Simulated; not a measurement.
# Cd2Ge4Cl8Be, PBE: a self-consistent calculation at fixed positions

Program: an electronic-structure code (development build), plane waves with its own PAW datasets. The cell is a crystal's, with a point defect. It was generated, and needn't be a real material.

## Input

Lengths are in Å, energies in eV and positions fractional. Keys for the starting density, mixing and convergence are left out.

```yaml
crystal:
  lattice:
    - [0.079635, 5.349831, 5.440789]
    - [5.595879, 0.050571, 5.469852]
    - [5.778379, 5.561394, -0.131929]
  atoms:
    - { symbol: Cd, position: [0.98476, 0.007209, 0.013844] }
    - { symbol: Cd, position: [0.223595, 0.245348, 0.27835] }
    - { symbol: Ge, position: [0.665507, 0.617741, 0.578819] }
    - { symbol: Ge, position: [0.14002, 0.632766, 0.64027] }
    - { symbol: Ge, position: [0.591811, 0.627647, 0.117765] }
    - { symbol: Ge, position: [0.612151, 0.141085, 0.580357] }
    - { symbol: Cl, position: [0.380552, 0.388311, 0.397356] }
    - { symbol: Cl, position: [0.386716, 0.885985, 0.847034] }
    - { symbol: Cl, position: [0.382323, 0.372629, 0.865877] }
    - { symbol: Cl, position: [0.889005, 0.354601, 0.859797] }
    - { symbol: Cl, position: [0.87851, 0.385999, 0.395591] }
    - { symbol: Cl, position: [0.877323, 0.850643, 0.858987] }
    - { symbol: Cl, position: [0.39305, 0.812782, 0.388096] }
    - { symbol: Cl, position: [0.886625, 0.841539, 0.393577] }
    - { symbol: Be, position: [0.532808, 0.036515, 0.378835] }
kpoints:
  mp_grid: { grid: [3, 3, 3], shift: [0.5, 0.5, 0.0] }
magnetization:
  spin_polarized: false
scf:
  occupations: { method: fermi_dirac }
  lower_state_search: "off"
hamiltonian:
  pseudopotentials: { kind: paw }
  xc: pbe
basis:
  ecutwfc: 420
```

## Result

- Free energy: -42416.4627 eV per cell, -2827.7642 eV per atom (its zero depends on the PAW datasets)
- Energy extrapolated to zero smearing: -42416.3671 eV per cell
- Valence electrons: 154
- k-points at the start of the run: 14
- Spin: not polarised

Electrons near each atom are the smooth valence density's integral over a sphere (radii in Å: Cd 1.40, Ge 1.40, Cl 1.28, Be 1.31). The spheres may overlap, only waves up to 11 Å⁻¹ are summed, and the values aren't ionic charges.

| Atom | Electrons |
|---|---|
| Cd 1 | 18.87 |
| Cd 2 | 19.02 |
| Ge 3 | 12.69 |
| Ge 4 | 12.64 |
| Ge 5 | 12.47 |
| Ge 6 | 12.73 |
| Cl 7 | 6.33 |
| Cl 8 | 6.21 |
| Cl 9 | 6.19 |
| Cl 10 | 6.32 |
| Cl 11 | 6.42 |
| Cl 12 | 6.21 |
| Cl 13 | 6.30 |
| Cl 14 | 6.29 |
| Be 15 | 1.76 |

Long-wave Fourier components of the smooth valence density, as its integral over the cell times exp(-iG·r), in electrons:

| h k l | d, Å | Re | Im |
|---|---|---|---|
| 0 0 1 | 6.589 | -10.9 | -3.12 |
| 1 1 1 | 6.382 | 2.51 | -2.06 |
| 0 1 0 | 6.309 | -1.79 | 0.21 |
| 1 0 0 | 6.259 | 0.60 | 0.69 |
| 0 1 1 | 5.642 | 2.80 | 0.14 |
| 1 1 0 | 5.519 | 0.52 | -1.29 |
| 1 0 1 | 5.424 | 5.32 | 1.22 |
| 1 1 2 | 4.005 | 29.7 | -8.94 |
| 1 0 -1 | 3.980 | 29.1 | -2.41 |
| 0 1 -1 | 3.925 | 31.2 | 3.36 |
| 1 2 1 | 3.911 | 32.8 | -8.47 |
| 1 -1 0 | 3.822 | 29.1 | 2.76 |
| 2 1 1 | 3.814 | 29.0 | 18.8 |
| 0 1 2 | 3.455 | 29.9 | 21.9 |

This state isn't known to be the ground state.
